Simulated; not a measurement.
# Rb2FeF6, PBE: a self-consistent calculation at fixed positions

Program: an electronic-structure code (development build), plane waves with its own PAW datasets. The cell is a known structure type with other elements put in, then strained and with its atoms displaced. It was generated, and needn't be a real material.

## Input

Lengths are in Å, energies in eV and positions fractional. Keys for the starting density, mixing and convergence are left out.

```yaml
crystal:
  lattice:
    - [0.053678, 4.195069, 4.191763]
    - [4.26633, 0.019011, 4.226431]
    - [4.266359, 4.229765, 0.018982]
  atoms:
    - { symbol: Rb, position: [0.245271, 0.255485, 0.230526] }
    - { symbol: Rb, position: [0.761189, 0.768381, 0.725055] }
    - { symbol: Fe, position: [0.987058, 0.003826, 0.995456] }
    - { symbol: F, position: [0.78145, 0.225352, 0.21542] }
    - { symbol: F, position: [0.207361, 0.806801, 0.192806] }
    - { symbol: F, position: [0.214444, 0.781519, 0.778839] }
    - { symbol: F, position: [0.808853, 0.203011, 0.785991] }
    - { symbol: F, position: [0.184273, 0.18122, 0.821193] }
    - { symbol: F, position: [0.795975, 0.801256, 0.198945] }
kpoints:
  mp_grid: { grid: [4, 4, 4], shift: [0.0, 0.5, 0.5] }
magnetization:
  spin_polarized: false
scf:
  occupations: { method: fermi_dirac }
  lower_state_search: "off"
hamiltonian:
  pseudopotentials: { kind: paw }
  xc: pbe
basis:
  ecutwfc: 420
```

## Result

- Free energy: -15868.4867 eV per cell, -1763.1652 eV per atom (its zero depends on the PAW datasets)
- Energy extrapolated to zero smearing: -15868.3053 eV per cell
- Valence electrons: 76
- k-points at the start of the run: 32
- Spin: not polarised

Electrons near each atom are the smooth valence density's integral over a sphere (radii in Å: Rb 1.40, Fe 1.40, F 0.96). The spheres may overlap, only waves up to 11 Å⁻¹ are summed, and the values aren't ionic charges.

| Atom | Electrons |
|---|---|
| Rb 1 | 7.46 |
| Rb 2 | 7.46 |
| Fe 3 | 19.92 |
| F 4 | 6.69 |
| F 5 | 6.75 |
| F 6 | 6.69 |
| F 7 | 6.82 |
| F 8 | 6.88 |
| F 9 | 6.80 |

Long-wave Fourier components of the smooth valence density, as its integral over the cell times exp(-iG·r), in electrons:

| h k l | d, Å | Re | Im |
|---|---|---|---|
| 1 1 1 | 4.901 | 22.6 | 1.28 |
| 0 1 0 | 4.872 | 25.1 | -0.21 |
| 0 0 1 | 4.872 | 24.4 | 0.27 |
| 1 0 0 | 4.819 | 25.2 | 1.16 |
| 0 1 1 | 4.239 | 14.5 | -0.31 |
| 1 0 1 | 4.203 | 16.0 | 0.24 |
| 1 1 0 | 4.199 | 17.2 | -0.37 |
| 1 1 2 | 3.004 | 10.8 | 1.94 |
| 1 2 1 | 3.002 | 11.9 | -0.83 |
| 0 1 -1 | 2.976 | 13.4 | -2.83 |
| 1 -1 0 | 2.966 | 11.3 | 1.51 |
| 2 1 1 | 2.965 | 12.8 | 1.91 |
| 1 0 -1 | 2.965 | 12.0 | -2.95 |
| 1 2 2 | 2.569 | 11.4 | 1.15 |

This state isn't known to be the ground state.
